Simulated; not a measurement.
# Ru2K2O8, a composed functional: a self-consistent calculation at fixed positions

Program: an electronic-structure code (development build), plane waves with its own PAW datasets. The cell is a slab in vacuum. It was generated, and needn't be a real material.

## Input

Lengths are in Å, energies in eV and positions fractional. Keys for the starting density, mixing and convergence are left out.

```yaml
crystal:
  lattice:
    - [7.486767, 0.0, 0.0]
    - [2.029383, -5.26376, 0.0]
    - [0.0, 0.0, 13.942638]
  atoms:
    - { symbol: Ru, position: [0.136064, 0.945781, 0.140479] }
    - { symbol: Ru, position: [0.520556, 0.257984, 0.040317] }
    - { symbol: K, position: [0.32301, 0.310759, 0.311253] }
    - { symbol: K, position: [0.673096, 0.635234, 0.234717] }
    - { symbol: O, position: [0.031687, 0.205216, 0.203833] }
    - { symbol: O, position: [0.471206, 0.142802, 0.151636] }
    - { symbol: O, position: [0.953722, 0.797265, 0.113137] }
    - { symbol: O, position: [0.657838, 0.292256, 0.33558] }
    - { symbol: O, position: [0.936053, 0.772404, 0.356975] }
    - { symbol: O, position: [0.160771, 0.042399, 0.027687] }
    - { symbol: O, position: [0.67394, 0.39966, 0.055999] }
    - { symbol: O, position: [0.327634, 0.703036, 0.196292] }
kpoints:
  mp_grid: { grid: [3, 4, 1], shift: [0.0, 0.5, 0.0] }
magnetization:
  spin_polarized: false
scf:
  occupations: { method: gaussian, width: 0.024 }
  lower_state_search: "off"
hamiltonian:
  pseudopotentials: { kind: paw }
  xc: { exchange: r2scan, correlation: pbe }
basis:
  ecutwfc: 500
```

## Result

- Free energy: -19392.6126 eV per cell, -1616.0511 eV per atom (its zero depends on the PAW datasets)
- Energy extrapolated to zero smearing: -19392.6109 eV per cell
- Valence electrons: 98
- k-points at the start of the run: 6
- Spin: not polarised

Electrons near each atom are the smooth valence density's integral over a sphere (radii in Å: Ru 1.40, K 1.40, O 0.95). The spheres may overlap, only waves up to 11 Å⁻¹ are summed, and the values aren't ionic charges.

| Atom | Electrons |
|---|---|
| Ru 1 | 16.95 |
| Ru 2 | 16.00 |
| K 3 | 7.86 |
| K 4 | 7.87 |
| O 5 | 5.76 |
| O 6 | 5.62 |
| O 7 | 5.48 |
| O 8 | 5.30 |
| O 9 | 5.21 |
| O 10 | 5.69 |
| O 11 | 5.75 |
| O 12 | 5.66 |

Long-wave Fourier components of the smooth valence density, as its integral over the cell times exp(-iG·r), in electrons:

| h k l | d, Å | Re | Im |
|---|---|---|---|
| 0 0 1 | 13.943 | 38.5 | -65.4 |
| 1 0 0 | 6.986 | -6.26 | -6.73 |
| 0 0 2 | 6.971 | -8.11 | -29.6 |
| 1 0 1 | 6.245 | -11.9 | -6.66 |
| 1 0 -1 | 6.245 | -0.38 | -7.30 |
| 0 1 0 | 5.264 | 9.34 | -13.4 |
| 1 1 0 | 5.197 | 18.5 | 7.29 |
| 1 0 2 | 4.934 | -16.6 | 1.93 |
| 1 0 -2 | 4.934 | 4.79 | 5.41 |
| 0 1 1 | 4.925 | 9.20 | -14.5 |
| 0 1 -1 | 4.925 | 14.4 | -5.44 |
| 1 1 1 | 4.870 | 15.4 | -11.4 |
| 1 1 -1 | 4.870 | 13.2 | 8.21 |
| 0 0 3 | 4.647 | 3.30 | -14.9 |

This state isn't known to be the ground state.
